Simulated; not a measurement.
# Ge2Zn2Na4, PBEsol: a self-consistent calculation at fixed positions

Program: an electronic-structure code (development build), plane waves with its own PAW datasets. The cell is strained, with displaced atoms. It was generated, and needn't be a real material.

## Input

Lengths are in Å, energies in eV and positions fractional. Keys for the starting density, mixing and convergence are left out.

```yaml
crystal:
  lattice:
    - [4.528712, 3.729516, -0.031937]
    - [4.431656, -3.609276, 0.055737]
    - [-0.014241, 0.064992, -5.476808]
  atoms:
    - { symbol: Ge, position: [0.758815, 0.238057, 0.758877] }
    - { symbol: Ge, position: [0.217941, 0.779589, 0.247538] }
    - { symbol: Zn, position: [0.512415, 0.514631, 0.980694] }
    - { symbol: Zn, position: [0.47906, 0.519007, 0.525463] }
    - { symbol: Na, position: [0.314845, 0.046831, 0.735948] }
    - { symbol: Na, position: [0.684967, 0.962132, 0.253821] }
    - { symbol: Na, position: [0.052613, 0.330989, 0.274203] }
    - { symbol: Na, position: [0.971402, 0.663559, 0.747361] }
kpoints:
  mp_grid: { grid: [3, 3, 4], shift: [0.0, 0.5, 0.5] }
magnetization:
  spin_polarized: false
scf:
  occupations: { method: fermi_dirac }
  lower_state_search: "off"
hamiltonian:
  pseudopotentials: { kind: paw }
  xc: pbesol
basis:
  ecutwfc: 420
```

## Result

- Free energy: -20972.9854 eV per cell, -2621.6232 eV per atom (its zero depends on the PAW datasets)
- Energy extrapolated to zero smearing: -20972.9725 eV per cell
- Valence electrons: 88
- k-points at the start of the run: 18
- Spin: not polarised

Electrons near each atom are the smooth valence density's integral over a sphere (radii in Å: Ge 1.40, Zn 1.40, Na 1.40). The spheres may overlap, only waves up to 11 Å⁻¹ are summed, and the values aren't ionic charges.

| Atom | Electrons |
|---|---|
| Ge 1 | 13.02 |
| Ge 2 | 12.92 |
| Zn 3 | 11.40 |
| Zn 4 | 11.30 |
| Na 5 | 8.28 |
| Na 6 | 8.28 |
| Na 7 | 8.29 |
| Na 8 | 8.28 |

Long-wave Fourier components of the smooth valence density, as its integral over the cell times exp(-iG·r), in electrons:

| h k l | d, Å | Re | Im |
|---|---|---|---|
| 1 0 0 | 5.751 | -8.96 | -1.52 |
| 0 1 0 | 5.602 | -10.5 | 1.50 |
| 0 0 1 | 5.476 | -1.29 | 2.99 |
| 1 1 0 | 4.479 | 23.2 | -0.28 |
| 1 0 1 | 3.996 | -13.2 | -0.72 |
| 0 1 -1 | 3.959 | -13.3 | 4.62 |
| 1 0 -1 | 3.936 | 11.3 | 7.14 |
| 0 1 1 | 3.874 | 12.7 | -3.98 |
| 1 -1 0 | 3.668 | -8.37 | 0.04 |
| 1 1 -1 | 3.477 | 0.85 | -3.41 |
| 1 1 1 | 3.457 | 3.19 | 2.12 |
| 1 -1 1 | 3.082 | 20.7 | -1.56 |
| 1 -1 -1 | 3.014 | -20.7 | -3.32 |
| 2 0 0 | 2.876 | 0.38 | -3.50 |

This state isn't known to be the ground state.
